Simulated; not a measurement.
# Sb2Cd2Br2S4, PBEsol with spin-orbit coupling: a self-consistent calculation at fixed positions

Program: an electronic-structure code (development build), plane waves with its own PAW datasets. The cell is strained, with displaced atoms. It was generated, and needn't be a real material.

## Input

Lengths are in Å, energies in eV and positions fractional. Keys for the starting density, mixing and convergence are left out.

```yaml
crystal:
  lattice:
    - [-0.029535, 3.943598, 0.012001]
    - [6.336937, -2.020404, -0.018604]
    - [0.201721, -0.030896, -9.468892]
  atoms:
    - { symbol: Sb, position: [0.331294, 0.574398, 0.301311] }
    - { symbol: Sb, position: [0.707516, 0.447341, 0.691705] }
    - { symbol: Cd, position: [0.977714, 0.991464, 0.006141] }
    - { symbol: Cd, position: [0.964339, 0.016171, 0.50941] }
    - { symbol: Br, position: [0.404657, 0.715165, 0.928675] }
    - { symbol: Br, position: [0.649481, 0.276632, 0.075736] }
    - { symbol: S, position: [0.30688, 0.689318, 0.563518] }
    - { symbol: S, position: [0.59193, 0.262079, 0.447682] }
    - { symbol: S, position: [0.945309, 0.834489, 0.250248] }
    - { symbol: S, position: [0.123481, 0.175342, 0.738922] }
kpoints:
  mp_grid: { grid: [5, 3, 2], shift: [0.5, 0.5, 0.5] }
magnetization:
  noncollinear: true
  spin_orbit: true
scf:
  occupations: { method: fermi_dirac }
hamiltonian:
  pseudopotentials: { kind: paw_fr }
  xc: pbesol
basis:
  ecutwfc: 420
```

## Result

- Free energy: -38212.1257 eV per cell, -3821.2126 eV per atom (its zero depends on the PAW datasets)
- Energy extrapolated to zero smearing: -38212.1256 eV per cell
- Valence electrons: 108
- k-points at the start of the run: 15
- Spin: spinor wavefunctions, with every site's spin moment under 0.01 μB

Electrons near each atom are the smooth valence density's integral over a sphere (radii in Å: Sb 1.40, Cd 1.40, Br 1.40, S 1.32). The spheres may overlap, only waves up to 11 Å⁻¹ are summed, and the values aren't ionic charges.

| Atom | Electrons |
|---|---|
| Sb 1 | 12.88 |
| Sb 2 | 12.94 |
| Cd 3 | 18.72 |
| Cd 4 | 18.77 |
| Br 5 | 6.08 |
| Br 6 | 6.06 |
| S 7 | 5.25 |
| S 8 | 5.29 |
| S 9 | 5.31 |
| S 10 | 5.35 |

Long-wave Fourier components of the smooth valence density, as the integral over the cell of the density times exp(-iG·r), in electrons:

| h k l | d, Å | Re | Im |
|---|---|---|---|
| 0 0 1 | 9.468 | -8.61 | 0.40 |
| 0 1 0 | 6.320 | 12.5 | 0.12 |
| 0 1 1 | 5.314 | 16.8 | 2.11 |
| 0 1 -1 | 5.201 | -1.72 | 4.02 |
| 0 0 2 | 4.734 | 19.1 | -5.24 |
| 0 1 2 | 3.832 | 32.2 | -3.78 |
| 1 -1 0 | 3.780 | 26.9 | 5.19 |
| 1 0 0 | 3.748 | 18.2 | 4.76 |
| 0 1 -2 | 3.748 | 46.5 | -0.65 |
| 1 -1 -1 | 3.526 | -9.86 | -1.70 |
| 1 -1 1 | 3.496 | 11.5 | -1.66 |
| 1 0 1 | 3.486 | -8.17 | 1.96 |
| 1 0 -1 | 3.484 | 11.2 | -1.55 |
| 0 2 0 | 3.160 | 26.3 | -4.69 |

This state isn't known to be the ground state.
